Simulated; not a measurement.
# Tl2Nb2, PBE0: a self-consistent calculation at fixed positions

Program: an electronic-structure code (development build), plane waves with its own PAW datasets. The cell is a known structure type with other elements put in, then strained and with its atoms displaced. It was generated, and needn't be a real material.

## Input

Lengths are in Å, energies in eV and positions fractional. Keys for the starting density, mixing and convergence are left out.

```yaml
crystal:
  lattice:
    - [0.016474, 3.625211, -0.000806]
    - [3.662413, 0.016474, 0.007794]
    - [1.826257, 1.822207, -6.195608]
  atoms:
    - { symbol: Tl, position: [0.416699, 0.409787, 0.162183] }
    - { symbol: Tl, position: [0.202118, 0.68719, 0.683834] }
    - { symbol: Nb, position: [0.960425, 0.955448, 0.039709] }
    - { symbol: Nb, position: [0.763845, 0.23142, 0.489842] }
kpoints:
  mp_grid: { grid: [3, 3, 2], shift: [0, 0, 0] }
magnetization:
  spin_polarized: false
scf:
  occupations: { method: gaussian, width: 0.0151 }
hamiltonian:
  pseudopotentials: { kind: paw }
  xc: pbe0
basis:
  ecutwfc: 420
```

## Result

The hybrid ran on the mesh above. Its free energy and density were then corrected to a 5×5×3 mesh, by adding the change that a PBE run showed between the two meshes.

- Free energy: -31992.6272 eV per cell, -7998.1568 eV per atom (its zero depends on the PAW datasets)
- Valence electrons: 52
- k-points at the start of the run: 10
- Spin: not polarised

Electrons near each atom are the smooth valence density's integral over a sphere (radii in Å: Tl 1.40, Nb 1.40). The spheres may overlap, only waves up to 11 Å⁻¹ are summed, and the values aren't ionic charges.

| Atom | Electrons |
|---|---|
| Tl 1 | 11.86 |
| Tl 2 | 11.64 |
| Nb 3 | 11.36 |
| Nb 4 | 11.26 |

Long-wave Fourier components of the smooth valence density, as its integral over the cell times exp(-iG·r), in electrons:

| h k l | d, Å | Re | Im |
|---|---|---|---|
| 0 0 1 | 6.199 | 1.03 | -2.75 |
| 0 1 0 | 3.516 | -1.41 | -2.48 |
| 0 1 1 | 3.508 | -6.35 | 5.64 |
| 1 0 1 | 3.480 | 6.68 | 1.20 |
| 1 0 0 | 3.479 | 3.68 | -1.91 |
| 0 0 2 | 3.099 | 4.97 | -14.1 |
| 0 1 -1 | 2.747 | 11.2 | 2.73 |
| 0 1 2 | 2.735 | 12.5 | -3.10 |
| 1 0 2 | 2.726 | -0.46 | 13.2 |
| 1 0 -1 | 2.725 | -1.96 | -8.41 |
| 1 1 1 | 2.588 | 0.38 | 3.97 |
| 1 -1 0 | 2.565 | 0.11 | 1.20 |
| 1 1 0 | 2.391 | 15.5 | 10.4 |
| 1 1 2 | 2.386 | 12.6 | -8.30 |

This state isn't known to be the ground state.
